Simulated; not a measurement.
# ErSnPd2, PBE: a self-consistent calculation at fixed positions

Program: an electronic-structure code (development build), plane waves with its own PAW datasets. The cell is disordered. It was generated, and needn't be a real material.

## Input

Lengths are in Å, energies in eV and positions fractional. Keys for the starting density, mixing and convergence are left out.

```yaml
crystal:
  lattice:
    - [4.323488, -0.653162, -0.618186]
    - [-0.513979, 4.693418, -0.217152]
    - [-0.202184, -0.219748, 3.87796]
  atoms:
    - { symbol: Er, position: [0.291742, 0.468904, 0.216373] }
    - { symbol: Sn, position: [0.678909, 0.310596, 0.770034] }
    - { symbol: Pd, position: [0.06215, 0.792109, 0.713383] }
    - { symbol: Pd, position: [0.759788, 0.002157, 0.244074] }
kpoints:
  mp_grid: { grid: [4, 4, 5], shift: [0.5, 0.5, 0.0] }
magnetization:
  spin_polarized: false
scf:
  occupations: { method: fermi_dirac }
  lower_state_search: "off"
hamiltonian:
  pseudopotentials: { kind: paw }
  xc: pbe
basis:
  ecutwfc: 420
```

## Result

- Free energy: -32056.5856 eV per cell, -8014.1464 eV per atom (its zero depends on the PAW datasets)
- Energy extrapolated to zero smearing: -32056.3050 eV per cell
- Valence electrons: 72
- k-points at the start of the run: 40
- Spin: not polarised

Electrons near each atom are the smooth valence density's integral over a sphere (radii in Å: Er 1.40, Sn 1.40, Pd 1.40). The spheres may overlap, only waves up to 11 Å⁻¹ are summed, and the values aren't ionic charges.

| Atom | Electrons |
|---|---|
| Er 1 | 20.26 |
| Sn 2 | 12.68 |
| Pd 3 | 17.40 |
| Pd 4 | 17.54 |

Long-wave Fourier components of the smooth valence density, as the integral over the cell of the density times exp(-iG·r), in electrons:

| h k l | d, Å | Re | Im |
|---|---|---|---|
| 0 1 0 | 4.529 | -2.95 | 0.56 |
| 1 0 0 | 4.181 | 5.11 | 1.37 |
| 0 0 1 | 3.782 | 2.11 | -6.90 |
| 1 -1 0 | 3.594 | -0.27 | 7.63 |
| 1 0 -1 | 3.160 | 1.40 | -10.9 |
| 0 1 -1 | 3.141 | 2.87 | -6.45 |
| 1 1 0 | 2.727 | 15.7 | 33.3 |
| 0 1 1 | 2.712 | -9.37 | -1.52 |
| 1 -1 -1 | 2.696 | -37.1 | 17.2 |
| 1 0 1 | 2.547 | -7.87 | 8.13 |
| 1 -1 1 | 2.524 | 36.7 | -7.39 |
| 1 1 -1 | 2.499 | -14.4 | -9.64 |
| 0 2 0 | 2.265 | 7.55 | 12.8 |
| 1 -2 0 | 2.264 | -9.87 | -3.82 |

This state isn't known to be the ground state. Spin polarisation was switched off, and a magnetic state may lie much lower.
